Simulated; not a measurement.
# Ba3P2N8, r2SCAN: a self-consistent calculation at fixed positions

Program: an electronic-structure code (development build), plane waves with its own PAW datasets. The cell is a known structure type with other elements put in, then strained and with its atoms displaced. It was generated, and needn't be a real material.

## Input

Lengths are in Å, energies in eV and positions fractional. Keys for the starting density, mixing and convergence are left out.

```yaml
crystal:
  lattice:
    - [5.487847, -0.089598, 0.114267]
    - [-2.821518, 4.860046, -0.048197]
    - [-2.627086, 1.662768, 7.141345]
  atoms:
    - { symbol: Ba, position: [0.990508, 0.0182, 0.994276] }
    - { symbol: Ba, position: [0.22166, 0.805533, 0.650901] }
    - { symbol: Ba, position: [0.769895, 0.199801, 0.368365] }
    - { symbol: P, position: [0.425819, 0.585875, 0.227716] }
    - { symbol: P, position: [0.59337, 0.389461, 0.791365] }
    - { symbol: "N", position: [0.322522, 0.660732, 0.000495] }
    - { symbol: "N", position: [0.694712, 0.337385, 0.009284] }
    - { symbol: "N", position: [0.273875, 0.691019, 0.3138] }
    - { symbol: "N", position: [0.271028, 0.274127, 0.294355] }
    - { symbol: "N", position: [0.741303, 0.739901, 0.313175] }
    - { symbol: "N", position: [0.724992, 0.283034, 0.700647] }
    - { symbol: "N", position: [0.267645, 0.308227, 0.698984] }
    - { symbol: "N", position: [0.688822, 0.747011, 0.675361] }
kpoints:
  mp_grid: { grid: [4, 4, 3], shift: [0.0, 0.5, 0.0] }
magnetization:
  spin_polarized: false
scf:
  occupations: { method: cold, width: 0.1852 }
  lower_state_search: "off"
hamiltonian:
  pseudopotentials: { kind: paw }
  xc: r2scan
basis:
  ecutwfc: 500
```

## Result

- Free energy: -22487.8332 eV per cell, -1729.8333 eV per atom (its zero depends on the PAW datasets)
- Energy extrapolated to zero smearing: -22487.8189 eV per cell
- Valence electrons: 80
- k-points at the start of the run: 24
- Spin: not polarised

Electrons near each atom are the smooth valence density's integral over a sphere (radii in Å: Ba 1.40, P 1.39, N 1.02). The spheres may overlap, only waves up to 11 Å⁻¹ are summed, and the values aren't ionic charges.

| Atom | Electrons |
|---|---|
| Ba 1 | 7.40 |
| Ba 2 | 7.47 |
| Ba 3 | 7.46 |
| P 4 | 8.96 |
| P 5 | 8.22 |
| N 6 | 4.83 |
| N 7 | 4.94 |
| N 8 | 4.82 |
| N 9 | 5.11 |
| N 10 | 5.04 |
| N 11 | 5.02 |
| N 12 | 4.94 |
| N 13 | 4.71 |

Long-wave Fourier components of the smooth valence density, as its integral over the cell times exp(-iG·r), in electrons:

| h k l | d, Å | Re | Im |
|---|---|---|---|
| 0 0 1 | 7.191 | -1.15 | 0.43 |
| 0 1 0 | 4.693 | -4.52 | -1.19 |
| 1 -1 -1 | 4.682 | -5.69 | 1.35 |
| 1 0 0 | 4.627 | -4.94 | 0.74 |
| 1 -1 0 | 4.466 | 1.77 | 3.77 |
| 0 1 1 | 4.403 | 1.67 | -1.00 |
| 1 0 -1 | 4.250 | 3.13 | 0.00 |
| 1 0 1 | 3.610 | -0.53 | -0.77 |
| 0 0 2 | 3.595 | -11.0 | 0.49 |
| 0 1 -1 | 3.583 | -3.23 | -2.27 |
| 1 -1 -2 | 3.540 | -2.62 | 0.03 |
| 1 -1 1 | 3.273 | 8.61 | -1.88 |
| 0 1 2 | 3.220 | 8.89 | 0.56 |
| 1 0 -2 | 3.121 | 8.94 | 1.36 |

This state isn't known to be the ground state.
